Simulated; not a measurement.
# Cl4C2Se2, a composed functional: a self-consistent calculation at fixed positions

Program: an electronic-structure code (development build), plane waves with its own PAW datasets. The cell is a known structure type with other elements put in, at an estimated volume. It was generated, and needn't be a real material.

## Input

Lengths are in Å, energies in eV and positions fractional. Keys for the starting density, mixing and convergence are left out.

```yaml
crystal:
  lattice:
    - [1.844113, 3.194095, 0.0]
    - [-1.844113, 3.194095, 0.0]
    - [0.0, 0.0, 12.868574]
  atoms:
    - { symbol: Cl, position: [0.33333, 0.33334, 0.099] }
    - { symbol: Cl, position: [0.66666, 0.66667, 0.599] }
    - { symbol: Cl, position: [0.33333, 0.33334, 0.401] }
    - { symbol: Cl, position: [0.66667, 0.66667, 0.901] }
    - { symbol: C, position: [0.0, 0.0, 0.0] }
    - { symbol: C, position: [0.0, 0.0, 0.5] }
    - { symbol: Se, position: [0.66667, 0.66666, 0.25] }
    - { symbol: Se, position: [0.33334, 0.33333, 0.75] }
kpoints:
  mp_grid: { grid: [3, 3, 1], shift: [0, 0, 0] }
magnetization:
  spin_polarized: false
scf:
  occupations: { method: fermi_dirac }
hamiltonian:
  pseudopotentials: { kind: paw }
  xc:
    exchange: pbe
    correlation: pbe
    exx: { coeff: 0.182, omega: 0.206 }
basis:
  ecutwfc: 420
```

## Result

The hybrid ran on the mesh above. Its free energy and density were then corrected to a 6×6×2 mesh, by adding the change that a PBE run showed between the two meshes.

- Free energy: -15745.8868 eV per cell, -1968.2359 eV per atom (its zero depends on the PAW datasets)
- Valence electrons: 68
- k-points at the start of the run: 3
- Spin: not polarised

Electrons near each atom are the smooth valence density's integral over a sphere (radii in Å: Cl 1.28, C 1.06, Se 1.40). The spheres may overlap, only waves up to 11 Å⁻¹ are summed, and the values aren't ionic charges.

| Atom | Electrons |
|---|---|
| Cl 1 | 6.05 |
| Cl 2 | 6.05 |
| Cl 3 | 6.05 |
| Cl 4 | 6.05 |
| C 5 | 2.91 |
| C 6 | 2.91 |
| Se 7 | 14.56 |
| Se 8 | 14.56 |

Long-wave Fourier components of the smooth valence density, as its integral over the cell times exp(-iG·r), in electrons:

| h k l | d, Å | Re | Im |
|---|---|---|---|
| 0 0 2 | 6.434 | -14.4 | 0.00 |
| 0 0 4 | 3.217 | 15.2 | 0.00 |
| 1 1 0 | 3.194 | -14.1 | 0.00 |
| 0 1 0 | 3.194 | -14.1 | 0.00 |
| 1 0 0 | 3.194 | -14.1 | 0.00 |
| 0 1 1 | 3.100 | 11.8 | 0.00 |
| 0 1 -1 | 3.100 | -11.8 | 0.00 |
| 1 0 1 | 3.100 | 11.8 | 0.00 |
| 1 0 -1 | 3.100 | -11.8 | 0.00 |
| 1 1 1 | 3.100 | -11.8 | 0.00 |
| 1 1 -1 | 3.100 | 11.8 | 0.00 |
| 1 1 2 | 2.861 | 12.2 | 0.00 |
| 1 1 -2 | 2.861 | 12.2 | 0.00 |
| 0 1 2 | 2.861 | 12.2 | 0.00 |

This state isn't known to be the ground state.
